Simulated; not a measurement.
# Au2Ge2Sr, r2SCAN: a self-consistent calculation at fixed positions

Program: an electronic-structure code (development build), plane waves with its own PAW datasets. The cell is a known structure type with other elements put in, at an estimated volume. It was generated, and needn't be a real material.

## Input

Lengths are in Å, energies in eV and positions fractional. Keys for the starting density, mixing and convergence are left out.

```yaml
crystal:
  lattice:
    - [0.0, 4.421714, 0.0]
    - [4.421714, 0.0, 0.0]
    - [2.210857, 2.210857, -5.263945]
  atoms:
    - { symbol: Au, position: [0.75, 0.25, 0.5] }
    - { symbol: Au, position: [0.25, 0.75, 0.5] }
    - { symbol: Ge, position: [0.379, 0.379, 0.242] }
    - { symbol: Ge, position: [0.621, 0.621, 0.758] }
    - { symbol: Sr, position: [0.0, 0.0, 0.0] }
kpoints:
  mp_grid: { grid: [5, 5, 4], shift: [0.0, 0.0, 0.5] }
magnetization:
  spin_polarized: false
scf:
  occupations: { method: fermi_dirac }
  lower_state_search: "off"
hamiltonian:
  pseudopotentials: { kind: paw }
  xc: r2scan
basis:
  ecutwfc: 500
```

## Result

- Free energy: -38490.4222 eV per cell, -7698.0844 eV per atom (its zero depends on the PAW datasets)
- Energy extrapolated to zero smearing: -38490.3911 eV per cell
- Valence electrons: 76
- k-points at the start of the run: 30
- Spin: not polarised

Electrons near each atom are the smooth valence density's integral over a sphere (radii in Å: Au 1.40, Ge 1.40, Sr 1.40). The spheres may overlap, only waves up to 11 Å⁻¹ are summed, and the values aren't ionic charges.

| Atom | Electrons |
|---|---|
| Au 1 | 18.03 |
| Au 2 | 18.03 |
| Ge 3 | 13.12 |
| Ge 4 | 13.12 |
| Sr 5 | 8.03 |

Long-wave Fourier components of the smooth valence density, as its integral over the cell times exp(-iG·r), in electrons:

| h k l | d, Å | Re | Im |
|---|---|---|---|
| 0 0 1 | 5.264 | -23.5 | 0.00 |
| 0 1 0 | 4.077 | -10.0 | 0.00 |
| 0 1 1 | 4.077 | -10.0 | 0.00 |
| 1 0 0 | 4.077 | -10.0 | 0.00 |
| 1 0 1 | 4.077 | -10.0 | 0.00 |
| 1 1 1 | 3.127 | 0.25 | 0.00 |
| 1 -1 0 | 3.127 | 0.26 | 0.00 |
| 0 1 2 | 2.749 | 16.0 | 0.00 |
| 0 1 -1 | 2.749 | 16.0 | 0.00 |
| 1 0 2 | 2.749 | 16.0 | 0.00 |
| 1 0 -1 | 2.749 | 16.0 | 0.00 |
| 1 1 0 | 2.688 | 26.0 | 0.00 |
| 1 1 2 | 2.688 | 26.0 | 0.00 |
| 1 -1 1 | 2.688 | 26.0 | 0.00 |

This state isn't known to be the ground state.
